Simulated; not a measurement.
# Ti2Au4Te6, a composed functional +U: a self-consistent calculation at fixed positions

Program: an electronic-structure code (development build), plane waves with its own PAW datasets. The cell is a slab in vacuum. It was generated, and needn't be a real material.

## Input

Lengths are in Å, energies in eV and positions fractional. Keys for the starting density, mixing and convergence are left out.

```yaml
crystal:
  lattice:
    - [4.138525, 0.0, 0.0]
    - [-0.011851, -7.334437, 0.0]
    - [0.0, 0.0, 26.69718754]
  atoms:
    - { symbol: Ti, position: [0.079595, 0.133906, 0.53474074], spin: 1.0 }
    - { symbol: Ti, position: [0.555805, 0.944271, 0.36998932], spin: 1.0 }
    - { symbol: Au, position: [0.062363, 0.480423, 0.48174088] }
    - { symbol: Au, position: [0.524622, 0.634359, 0.42262565] }
    - { symbol: Te, position: [0.038427, 0.860245, 0.45614271] }
    - { symbol: Te, position: [0.599402, 0.261265, 0.45848969] }
    - { symbol: Au, position: [0.564034, 0.955679, 0.6816144] }
    - { symbol: Au, position: [0.609772, 0.279616, 0.61167053] }
    - { symbol: Te, position: [0.075555, 0.481063, 0.57949384] }
    - { symbol: Te, position: [0.600213, 0.621997, 0.3183856] }
    - { symbol: Te, position: [0.053363, 0.167337, 0.32766347] }
    - { symbol: Te, position: [0.557262, 0.905957, 0.57800626] }
kpoints:
  mp_grid: { grid: [4, 3, 1], shift: [0.5, 0.5, 0.0] }
magnetization:
  spin_polarized: true
scf:
  occupations: { method: fermi_dirac }
hamiltonian:
  pseudopotentials: { kind: paw }
  xc: { exchange: { b88: 0.29, rpbe: 0.71 }, correlation: pbesol }
  hubbard:
    projectors: all-electron-ortho-atomic
    sites: [{ species: Ti, l: d, u_eff: 5.22 }]
efield:
  axis: 3
  dipole_correction: true
basis:
  ecutwfc: 420
```

## Result

- Free energy: -99771.9177 eV per cell, -8314.3265 eV per atom (its zero depends on the PAW datasets)
- Energy extrapolated to zero smearing: -99771.8077 eV per cell
- Valence electrons: 196
- k-points at the start of the run: 6
- Spin: collinear
- Total spin moment of the cell: about 2.0 μB

Electrons near each atom are the smooth valence density's integral over a sphere (radii in Å: Ti 1.40, Au 1.40, Te 1.40). The spheres may overlap, only waves up to 11 Å⁻¹ are summed, and the values aren't ionic charges. The spin moments are the program's own, from other spheres that don't overlap.

| Atom | Electrons | Spin moment, μB |
|---|---|---|
| Ti 1 | 10.69 | 1.57 |
| Ti 2 | 10.59 | 1.34 |
| Au 3 | 18.05 | -0.02 |
| Au 4 | 17.94 | -0.03 |
| Te 5 | 14.15 | -0.07 |
| Te 6 | 14.20 | -0.06 |
| Au 7 | 17.64 | 0.02 |
| Au 8 | 17.84 | 0.00 |
| Te 9 | 14.20 | -0.04 |
| Te 10 | 14.00 | -0.17 |
| Te 11 | 14.05 | -0.42 |
| Te 12 | 14.08 | -0.06 |

Long-wave Fourier components of the smooth valence density, as its integral over the cell times exp(-iG·r), in electrons:

| h k l | d, Å | Re | Im |
|---|---|---|---|
| 0 0 1 | 26.697 | -150 | -9.53 |
| 0 0 2 | 13.349 | 54.0 | 8.36 |
| 0 0 3 | 8.899 | 13.2 | 0.32 |
| 0 1 0 | 7.334 | 4.56 | -5.31 |
| 0 1 1 | 7.072 | 15.2 | 20.6 |
| 0 1 -1 | 7.072 | -7.20 | -7.96 |
| 0 0 4 | 6.674 | -18.4 | -2.82 |
| 0 1 2 | 6.428 | -40.4 | -18.3 |
| 0 1 -2 | 6.428 | 0.84 | 4.29 |
| 0 1 3 | 5.660 | 48.4 | 2.18 |
| 0 1 -3 | 5.660 | -0.19 | 6.84 |
| 0 0 5 | 5.339 | -3.42 | -9.17 |
| 0 1 4 | 4.936 | -29.6 | 3.45 |
| 0 1 -4 | 4.936 | 7.57 | -5.93 |

This state isn't known to be the ground state.
